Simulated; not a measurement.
# Ni5Eu, r2SCAN +U with spin-orbit coupling: a self-consistent calculation at fixed positions

Program: an electronic-structure code (development build), plane waves with its own PAW datasets. The cell matches entry 1525166 of the Crystallography Open Database, at 1.028 times its volume per atom.

## Input

Lengths are in Å, energies in eV and positions fractional. Keys for the starting density, mixing and convergence are left out.

```yaml
crystal:
  lattice:
    - [2.482895, 4.300495, 0.0]
    - [-2.482895, 4.300495, 0.0]
    - [0.0, 0.0, 3.967585]
  atoms:
    - { symbol: Ni, position: [0.3333, 0.3334, 0.0] }
    - { symbol: Ni, position: [0.6666, 0.6667, 0.0] }
    - { symbol: Eu, position: [0.0, 0.0, 0.0] }
    - { symbol: Ni, position: [0.5, 0.5, 0.5] }
    - { symbol: Ni, position: [0.5, 0.0, 0.5] }
    - { symbol: Ni, position: [0.0, 0.5, 0.5] }
kpoints:
  mp_grid: { grid: [4, 4, 5], shift: [0.0, 0.0, 0.5] }
magnetization:
  noncollinear: true
  spin_orbit: true
scf:
  occupations: { method: fermi_dirac, width: 0.0578 }
hamiltonian:
  pseudopotentials: { kind: paw_fr }
  xc: r2scan
  hubbard:
    projectors: all-electron-ortho-atomic
    sites: [{ species: Eu, l: f, u_eff: 3.18 }]
basis:
  ecutwfc: 500
```

## Result

- Free energy: -37974.5431 eV per cell, -6329.0905 eV per atom (its zero depends on the PAW datasets)
- Energy extrapolated to zero smearing: -37974.5035 eV per cell
- Valence electrons: 107
- k-points at the start of the run: 42 (the crystal's symmetry wasn't imposed)
- Spin: spinor wavefunctions, with every site's spin moment under 0.01 μB

Electrons near each atom are the smooth valence density's integral over a sphere (radii in Å: Ni 1.38, Eu 1.40). The spheres may overlap, only waves up to 11 Å⁻¹ are summed, and the values aren't ionic charges.

| Atom | Electrons |
|---|---|
| Ni 1 | 17.87 |
| Ni 2 | 17.87 |
| Eu 3 | 14.67 |
| Ni 4 | 17.84 |
| Ni 5 | 17.84 |
| Ni 6 | 17.84 |

Eigenvalues of the Hubbard occupation matrices (spin and orbital together):

- Eu 3 4f: 0.02 0.02 0.02 0.02 0.02 0.02 0.03 0.03 1.00 1.00 1.00 1.00 1.00 1.00

Long-wave Fourier components of the smooth valence density, as its integral over the cell times exp(-iG·r), in electrons:

| h k l | d, Å | Re | Im |
|---|---|---|---|
| 0 1 0 | 4.301 | -18.8 | 0.00 |
| 1 0 0 | 4.301 | -18.8 | 0.00 |
| 1 1 0 | 4.301 | -18.8 | 0.00 |
| 0 0 1 | 3.968 | -3.39 | 0.00 |
| 0 1 1 | 2.916 | 9.24 | 0.00 |
| 0 1 -1 | 2.916 | 9.25 | 0.00 |
| 1 0 1 | 2.916 | 9.24 | 0.00 |
| 1 0 -1 | 2.916 | 9.24 | 0.00 |
| 1 1 1 | 2.916 | 9.25 | 0.00 |
| 1 1 -1 | 2.916 | 9.25 | 0.00 |
| 1 -1 0 | 2.483 | 20.0 | 0.02 |
| 1 2 0 | 2.483 | 20.0 | -0.01 |
| 2 1 0 | 2.483 | 20.0 | 0.01 |
| 0 2 0 | 2.150 | 28.6 | 0.01 |

A later search on this cell and these settings reached a state 1113 meV per atom lower, so the state above isn't the ground state.
